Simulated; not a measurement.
# Bi2O2Cl2, BLYP: a self-consistent calculation at fixed positions

Program: an electronic-structure code (development build), plane waves with its own PAW datasets. The cell is a known structure type with other elements put in, at an estimated volume. It was generated, and needn't be a real material.

## Input

Lengths are in Å, energies in eV and positions fractional. Keys for the starting density, mixing and convergence are left out.

```yaml
crystal:
  lattice:
    - [3.813783, 0.0, 0.0]
    - [0.0, 3.813783, 0.0]
    - [0.0, 0.0, 7.890249]
  atoms:
    - { symbol: Bi, position: [0.0, 0.5, 0.153] }
    - { symbol: Bi, position: [0.5, 0.0, 0.847] }
    - { symbol: O, position: [0.0, 0.0, 0.0] }
    - { symbol: O, position: [0.5, 0.5, 0.0] }
    - { symbol: Cl, position: [0.0, 0.5, 0.65] }
    - { symbol: Cl, position: [0.5, 0.0, 0.35] }
kpoints:
  mp_grid: { grid: [5, 5, 3], shift: [0.5, 0.5, 0.0] }
magnetization:
  spin_polarized: false
scf:
  occupations: { method: fermi_dirac }
  lower_state_search: "off"
hamiltonian:
  pseudopotentials: { kind: paw }
  xc: blyp
basis:
  ecutwfc: 420
```

## Result

- Free energy: -28160.3467 eV per cell, -4693.3911 eV per atom (its zero depends on the PAW datasets)
- Energy extrapolated to zero smearing: -28160.3467 eV per cell
- Valence electrons: 56
- k-points at the start of the run: 12
- Spin: not polarised

Electrons near each atom are the smooth valence density's integral over a sphere (radii in Å: Bi 1.40, O 0.95, Cl 1.28). The spheres may overlap, only waves up to 11 Å⁻¹ are summed, and the values aren't ionic charges.

| Atom | Electrons |
|---|---|
| Bi 1 | 12.69 |
| Bi 2 | 12.69 |
| O 3 | 5.75 |
| O 4 | 5.75 |
| Cl 5 | 6.19 |
| Cl 6 | 6.19 |

Long-wave Fourier components of the smooth valence density, as its integral over the cell times exp(-iG·r), in electrons:

| h k l | d, Å | Re | Im |
|---|---|---|---|
| 0 0 1 | 7.890 | 19.2 | 0.00 |
| 0 0 2 | 3.945 | 0.43 | 0.00 |
| 0 1 1 | 3.434 | 0.00 | 7.76 |
| 0 1 -1 | 3.434 | 0.00 | -7.76 |
| 1 0 1 | 3.434 | 0.00 | -7.76 |
| 1 0 -1 | 3.434 | 0.00 | 7.76 |
| 0 1 2 | 2.742 | 0.00 | 19.2 |
| 0 1 -2 | 2.742 | 0.00 | -19.2 |
| 1 0 2 | 2.742 | 0.00 | -19.2 |
| 1 0 -2 | 2.742 | 0.00 | 19.2 |
| 1 1 0 | 2.697 | -11.5 | 0.00 |
| 1 -1 0 | 2.697 | -11.5 | 0.00 |
| 0 0 3 | 2.630 | 0.51 | 0.00 |
| 1 1 1 | 2.552 | 3.73 | 0.00 |

This state isn't known to be the ground state.
